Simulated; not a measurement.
# Cr2O4H2, PBE: a self-consistent calculation at fixed positions

Program: an electronic-structure code (development build), plane waves with its own PAW datasets. The cell is strained, with displaced atoms. It was generated, and needn't be a real material.

## Input

Lengths are in Å, energies in eV and positions fractional. Keys for the starting density, mixing and convergence are left out.

```yaml
crystal:
  lattice:
    - [4.89802, -0.015671, 0.060916]
    - [-0.01385, 4.302115, 0.010653]
    - [0.037043, 0.00733, 3.009525]
  atoms:
    - { symbol: Cr, position: [0.008214, 0.220467, 0.025367] }
    - { symbol: Cr, position: [0.482742, 0.749046, 0.534461] }
    - { symbol: O, position: [0.373045, 0.485006, 0.022333] }
    - { symbol: O, position: [0.874152, 0.517886, 0.503936] }
    - { symbol: O, position: [0.672963, 0.982358, 0.040776] }
    - { symbol: O, position: [0.187011, 0.973735, 0.505128] }
    - { symbol: H, position: [0.555702, 0.220471, 0.964614] }
    - { symbol: H, position: [0.997643, 0.761856, 0.474743] }
kpoints:
  mp_grid: { grid: [4, 4, 6], shift: [0.0, 0.5, 0.5] }
magnetization:
  spin_polarized: false
scf:
  occupations: { method: fermi_dirac, width: 0.0135 }
  lower_state_search: "off"
hamiltonian:
  pseudopotentials: { kind: paw }
  xc: pbe
basis:
  ecutwfc: 420
```

## Result

- Free energy: -9056.1788 eV per cell, -1132.0223 eV per atom (its zero depends on the PAW datasets)
- Energy extrapolated to zero smearing: -9056.1755 eV per cell
- Valence electrons: 54
- k-points at the start of the run: 48
- Spin: not polarised

Electrons near each atom are the smooth valence density's integral over a sphere (radii in Å: Cr 1.40, O 0.95, H 0.66). The spheres may overlap, only waves up to 11 Å⁻¹ are summed, and the values aren't ionic charges.

| Atom | Electrons |
|---|---|
| Cr 1 | 13.81 |
| Cr 2 | 14.45 |
| O 3 | 5.71 |
| O 4 | 5.71 |
| O 5 | 5.78 |
| O 6 | 5.82 |
| H 7 | 0.69 |
| H 8 | 0.76 |

Long-wave Fourier components of the smooth valence density, as the integral over the cell of the density times exp(-iG·r), in electrons:

| h k l | d, Å | Re | Im |
|---|---|---|---|
| 1 0 0 | 4.897 | -0.29 | -1.83 |
| 0 1 0 | 4.302 | 2.04 | 1.71 |
| 1 -1 0 | 3.242 | 1.08 | 17.3 |
| 1 1 0 | 3.221 | 1.68 | -17.5 |
| 0 0 1 | 3.009 | -0.08 | -0.97 |
| 1 0 1 | 2.592 | 7.34 | -0.24 |
| 1 0 -1 | 2.536 | 5.97 | 4.27 |
| 0 1 1 | 2.471 | -1.35 | -18.2 |
| 0 1 -1 | 2.460 | 4.34 | -16.9 |
| 2 0 0 | 2.448 | 11.6 | 2.44 |
| 1 1 1 | 2.221 | 2.95 | 10.6 |
| 1 -1 1 | 2.220 | 5.83 | 10.7 |
| 1 -1 -1 | 2.192 | 4.08 | 11.7 |
| 1 1 -1 | 2.177 | -0.28 | 9.93 |

This state isn't known to be the ground state. Spin polarisation was switched off, and a magnetic state may lie much lower.
